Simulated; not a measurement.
# Dy4Ge8Ni4, a composed functional: a self-consistent calculation at fixed positions

Program: an electronic-structure code (development build), plane waves with its own PAW datasets. The cell matches entry 4310637 of the Crystallography Open Database, at 1.022 times its volume per atom.

## Input

Lengths are in Å, energies in eV and positions fractional. Keys for the starting density, mixing and convergence are left out.

```yaml
crystal:
  lattice:
    - [0.0, 8.929524, 0.0]
    - [4.20905, 0.0, 0.0]
    - [2.104525, 4.464762, -7.930247]
  atoms:
    - { symbol: Dy, position: [0.70813, 0.20813, 0.58374] }
    - { symbol: Dy, position: [0.29187, 0.79187, 0.41626] }
    - { symbol: Dy, position: [0.28309, 0.0, 0.0] }
    - { symbol: Dy, position: [0.71691, 0.0, 0.0] }
    - { symbol: Ge, position: [0.91432, 0.41432, 0.17136] }
    - { symbol: Ge, position: [0.08568, 0.58568, 0.82864] }
    - { symbol: Ge, position: [0.57863, 0.57863, 0.84274] }
    - { symbol: Ge, position: [0.42137, 0.42137, 0.15726] }
    - { symbol: Ge, position: [0.34978, 0.19068, 0.61864] }
    - { symbol: Ge, position: [0.03158, 0.19068, 0.61864] }
    - { symbol: Ge, position: [0.65022, 0.80932, 0.38136] }
    - { symbol: Ge, position: [0.96842, 0.80932, 0.38136] }
    - { symbol: Ni, position: [0.5818, 0.3466, 0.3068] }
    - { symbol: Ni, position: [0.1114, 0.3466, 0.3068] }
    - { symbol: Ni, position: [0.4182, 0.6534, 0.6932] }
    - { symbol: Ni, position: [0.8886, 0.6534, 0.6932] }
kpoints:
  mp_grid: { grid: [3, 5, 3], shift: [0.0, 0.0, 0.0] }
magnetization:
  spin_polarized: false
scf:
  occupations: { method: fermi_dirac }
  lower_state_search: "off"
hamiltonian:
  pseudopotentials: { kind: paw }
  xc: { exchange: { slater: 0.79, rpbe: 0.21 }, correlation: lyp }
basis:
  ecutwfc: 420
```

## Result

- Free energy: -98174.7633 eV per cell, -6135.9227 eV per atom (its zero depends on the PAW datasets)
- Energy extrapolated to zero smearing: -98173.1594 eV per cell
- Valence electrons: 264
- k-points at the start of the run: 16
- Spin: not polarised

Electrons near each atom are the smooth valence density's integral over a sphere (radii in Å: Dy 1.40, Ge 1.40, Ni 1.38). The spheres may overlap, only waves up to 11 Å⁻¹ are summed, and the values aren't ionic charges.

| Atom | Electrons |
|---|---|
| Dy 1 | 18.00 |
| Dy 2 | 18.00 |
| Dy 3 | 17.88 |
| Dy 4 | 17.88 |
| Ge 5 | 12.77 |
| Ge 6 | 12.77 |
| Ge 7 | 13.23 |
| Ge 8 | 13.23 |
| Ge 9 | 13.09 |
| Ge 10 | 13.09 |
| Ge 11 | 13.09 |
| Ge 12 | 13.09 |
| Ni 13 | 17.89 |
| Ni 14 | 17.89 |
| Ni 15 | 17.89 |
| Ni 16 | 17.89 |

Long-wave Fourier components of the smooth valence density, as its integral over the cell times exp(-iG·r), in electrons:

| h k l | d, Å | Re | Im |
|---|---|---|---|
| 0 0 1 | 7.930 | -30.8 | 0.00 |
| 1 0 0 | 7.781 | -11.2 | 0.00 |
| 1 0 1 | 7.781 | -11.2 | 0.00 |
| 1 0 2 | 4.549 | -3.97 | 0.00 |
| 1 0 -1 | 4.549 | -3.97 | 0.00 |
| 2 0 1 | 4.465 | -32.0 | 0.00 |
| 0 1 0 | 4.068 | -19.5 | 0.00 |
| 0 1 1 | 4.068 | -19.5 | 0.00 |
| 0 0 2 | 3.965 | -18.8 | 0.00 |
| 2 0 0 | 3.890 | 4.09 | 0.00 |
| 2 0 2 | 3.890 | 4.09 | 0.00 |
| 1 1 1 | 3.807 | -6.12 | 0.00 |
| 1 -1 0 | 3.807 | -6.12 | 0.00 |
| 1 1 0 | 3.432 | 1.38 | 0.00 |

This state isn't known to be the ground state.
